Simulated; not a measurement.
# NaBr6YCs2Mn, r2SCAN: a self-consistent calculation at fixed positions

Program: an electronic-structure code (development build), plane waves with its own PAW datasets. The cell is a crystal's, with a point defect. It was generated, and needn't be a real material.

## Input

Lengths are in Å, energies in eV and positions fractional. Keys for the starting density, mixing and convergence are left out.

```yaml
crystal:
  lattice:
    - [0.047381, 5.631957, 5.564918]
    - [5.745554, -0.010941, 5.62324]
    - [5.823142, 5.767866, -0.088528]
  atoms:
    - { symbol: Na, position: [0.503971, 0.502808, 0.502839] }
    - { symbol: Br, position: [0.754069, 0.240812, 0.236066] }
    - { symbol: Br, position: [0.235483, 0.771094, 0.242344] }
    - { symbol: Br, position: [0.260473, 0.753216, 0.743376] }
    - { symbol: Br, position: [0.759741, 0.227766, 0.762471] }
    - { symbol: Br, position: [0.24098, 0.232504, 0.768271] }
    - { symbol: Br, position: [0.743984, 0.769581, 0.242863] }
    - { symbol: "Y", position: [0.993531, 0.989039, 5.0e-06] }
    - { symbol: Cs, position: [0.238755, 0.250963, 0.260376] }
    - { symbol: Cs, position: [0.731989, 0.749604, 0.754333] }
    - { symbol: Mn, position: [0.190193, 0.804829, 0.509969] }
kpoints:
  mp_grid: { grid: [3, 3, 3], shift: [0.0, 0.0, 0.0] }
magnetization:
  spin_polarized: false
scf:
  occupations: { method: fermi_dirac }
  lower_state_search: "off"
hamiltonian:
  pseudopotentials: { kind: paw }
  xc: r2scan
basis:
  ecutwfc: 500
```

## Result

- Free energy: -37394.1451 eV per cell, -3399.4677 eV per atom (its zero depends on the PAW datasets)
- Energy extrapolated to zero smearing: -37394.0297 eV per cell
- Valence electrons: 95
- k-points at the start of the run: 14
- Spin: not polarised

Electrons near each atom are the smooth valence density's integral over a sphere (radii in Å: Na 1.40, Br 1.40, Y 1.40, Cs 1.40, Mn 1.40). The spheres may overlap, only waves up to 11 Å⁻¹ are summed, and the values aren't ionic charges.

| Atom | Electrons |
|---|---|
| Na 1 | 8.36 |
| Br 2 | 6.13 |
| Br 3 | 6.34 |
| Br 4 | 6.50 |
| Br 5 | 6.16 |
| Br 6 | 6.14 |
| Br 7 | 6.17 |
| Y 8 | 8.85 |
| Cs 9 | 6.68 |
| Cs 10 | 6.68 |
| Mn 11 | 15.05 |

Long-wave Fourier components of the smooth valence density, as its integral over the cell times exp(-iG·r), in electrons:

| h k l | d, Å | Re | Im |
|---|---|---|---|
| 0 0 1 | 6.699 | -11.4 | 1.01 |
| 0 1 0 | 6.580 | 8.81 | 13.5 |
| 1 1 1 | 6.560 | -11.0 | 1.89 |
| 1 0 0 | 6.489 | 6.27 | -12.1 |
| 0 1 1 | 5.760 | 9.57 | -13.1 |
| 1 0 1 | 5.703 | 10.9 | 12.7 |
| 1 1 0 | 5.637 | 28.1 | -0.66 |
| 1 1 2 | 4.097 | 27.3 | -2.10 |
| 0 1 -1 | 4.062 | 11.7 | -11.7 |
| 1 0 -1 | 4.038 | 9.58 | 13.1 |
| 1 2 1 | 4.019 | 10.2 | -10.7 |
| 1 -1 0 | 4.009 | 5.80 | -6.35 |
| 2 1 1 | 3.958 | 10.3 | 12.4 |
| 0 1 2 | 3.497 | 4.22 | 11.0 |

This state isn't known to be the ground state.
